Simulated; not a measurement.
# NdRbO2, PBE: a self-consistent calculation at fixed positions

Program: an electronic-structure code (development build), plane waves with its own PAW datasets. The cell matches entry 1534329 of the Crystallography Open Database, at 1.012 times its volume per atom.

## Input

Lengths are in Å, energies in eV and positions fractional. Keys for the starting density, mixing and convergence are left out.

```yaml
crystal:
  lattice:
    - [1.826127, 3.162944, 0.0]
    - [-1.826127, 3.162944, 0.0]
    - [0.0, -2.108629, 6.552241]
  atoms:
    - { symbol: Nd, position: [0.5, 0.5, 0.5] }
    - { symbol: Rb, position: [0.0, 0.0, 0.0] }
    - { symbol: O, position: [0.22, 0.22, 0.66] }
    - { symbol: O, position: [0.78, 0.78, 0.34] }
kpoints:
  mp_grid: { grid: [6, 6, 3], shift: [0.0, 0.0, 0.0] }
magnetization:
  spin_polarized: false
scf:
  occupations: { method: fermi_dirac }
  lower_state_search: "off"
hamiltonian:
  pseudopotentials: { kind: paw }
  xc: pbe
basis:
  ecutwfc: 420
```

## Result

- Free energy: -11736.7629 eV per cell, -2934.1907 eV per atom (its zero depends on the PAW datasets)
- Energy extrapolated to zero smearing: -11736.4819 eV per cell
- Valence electrons: 35
- k-points at the start of the run: 34
- Spin: not polarised

Electrons near each atom are the smooth valence density's integral over a sphere (radii in Å: Nd 1.40, Rb 1.40, O 0.95). The spheres may overlap, only waves up to 11 Å⁻¹ are summed, and the values aren't ionic charges.

| Atom | Electrons |
|---|---|
| Nd 1 | 11.68 |
| Rb 2 | 7.49 |
| O 3 | 5.64 |
| O 4 | 5.64 |

Long-wave Fourier components of the smooth valence density, as its integral over the cell times exp(-iG·r), in electrons:

| h k l | d, Å | Re | Im |
|---|---|---|---|
| 0 0 1 | 6.552 | -10.5 | 0.00 |
| 0 0 2 | 3.276 | 7.75 | 0.00 |
| 0 1 0 | 3.123 | -0.74 | 0.00 |
| 1 0 0 | 3.123 | -0.74 | 0.00 |
| 1 1 -1 | 3.123 | -0.74 | 0.00 |
| 0 1 -1 | 3.011 | 2.26 | 0.00 |
| 1 0 -1 | 3.011 | 2.26 | 0.00 |
| 1 1 0 | 3.011 | 2.26 | 0.00 |
| 0 1 1 | 2.660 | 15.3 | 0.00 |
| 1 0 1 | 2.660 | 15.3 | 0.00 |
| 1 1 -2 | 2.660 | 15.3 | 0.00 |
| 0 1 -2 | 2.464 | 4.33 | 0.00 |
| 1 0 -2 | 2.464 | 4.33 | 0.00 |
| 1 1 1 | 2.464 | 4.33 | 0.00 |

This state isn't known to be the ground state.
